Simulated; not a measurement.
# Cd2In4S8, a composed functional: a self-consistent calculation at fixed positions

Program: an electronic-structure code (development build), plane waves with its own PAW datasets. The cell is strained, with displaced atoms. It was generated, and needn't be a real material.

## Input

Lengths are in Å, energies in eV and positions fractional. Keys for the starting density, mixing and convergence are left out.

```yaml
crystal:
  lattice:
    - [0.021387, 5.52476, 5.582553]
    - [5.673394, 0.034375, 5.569566]
    - [5.564444, 5.402823, 0.143324]
  atoms:
    - { symbol: Cd, position: [0.000315, 0.005771, 0.99389] }
    - { symbol: Cd, position: [0.25247, 0.248207, 0.251657] }
    - { symbol: In, position: [0.625555, 0.624033, 0.623167] }
    - { symbol: In, position: [0.123511, 0.630262, 0.624952] }
    - { symbol: In, position: [0.62131, 0.63351, 0.122213] }
    - { symbol: In, position: [0.623505, 0.118327, 0.628042] }
    - { symbol: S, position: [0.382949, 0.385376, 0.388317] }
    - { symbol: S, position: [0.406054, 0.861603, 0.867821] }
    - { symbol: S, position: [0.382526, 0.393665, 0.84058] }
    - { symbol: S, position: [0.862201, 0.406378, 0.863233] }
    - { symbol: S, position: [0.837823, 0.394077, 0.385242] }
    - { symbol: S, position: [0.867181, 0.866263, 0.860003] }
    - { symbol: S, position: [0.383524, 0.846027, 0.388192] }
    - { symbol: S, position: [0.868071, 0.861083, 0.412665] }
kpoints:
  mp_grid: { grid: [3, 3, 3], shift: [0.5, 0.0, 0.5] }
magnetization:
  spin_polarized: false
scf:
  occupations: { method: fermi_dirac }
  lower_state_search: "off"
hamiltonian:
  pseudopotentials: { kind: paw }
  xc: { exchange: r2scan, correlation: pbe }
basis:
  ecutwfc: 500
```

## Result

- Free energy: -46241.0613 eV per cell, -3302.9330 eV per atom (its zero depends on the PAW datasets)
- Energy extrapolated to zero smearing: -46241.0613 eV per cell
- Valence electrons: 140
- k-points at the start of the run: 14
- Spin: not polarised

Electrons near each atom are the smooth valence density's integral over a sphere (radii in Å: Cd 1.40, In 1.40, S 1.32). The spheres may overlap, only waves up to 11 Å⁻¹ are summed, and the values aren't ionic charges.

| Atom | Electrons |
|---|---|
| Cd 1 | 18.60 |
| Cd 2 | 18.61 |
| In 3 | 11.31 |
| In 4 | 11.32 |
| In 5 | 11.30 |
| In 6 | 11.28 |
| S 7 | 5.36 |
| S 8 | 5.39 |
| S 9 | 5.39 |
| S 10 | 5.37 |
| S 11 | 5.36 |
| S 12 | 5.39 |
| S 13 | 5.39 |
| S 14 | 5.39 |

Long-wave Fourier components of the smooth valence density, as the integral over the cell of the density times exp(-iG·r), in electrons:

| h k l | d, Å | Re | Im |
|---|---|---|---|
| 1 1 1 | 6.449 | -0.41 | -0.35 |
| 1 0 0 | 6.417 | -0.95 | 0.26 |
| 0 1 0 | 6.392 | 0.12 | 1.34 |
| 0 0 1 | 6.228 | -0.93 | 1.82 |
| 0 1 1 | 5.606 | -0.12 | -0.08 |
| 1 1 0 | 5.502 | -0.32 | -0.63 |
| 1 0 1 | 5.444 | -0.71 | 1.15 |
| 1 2 1 | 3.974 | 31.5 | -3.05 |
| 1 -1 0 | 3.938 | 31.6 | 0.34 |
| 2 1 1 | 3.927 | 31.5 | -0.18 |
| 1 0 -1 | 3.881 | 31.3 | -0.89 |
| 1 1 2 | 3.874 | 31.4 | -0.08 |
| 0 1 -1 | 3.815 | 31.2 | -1.15 |
| 0 2 1 | 3.394 | 24.4 | 25.5 |

This state isn't known to be the ground state.
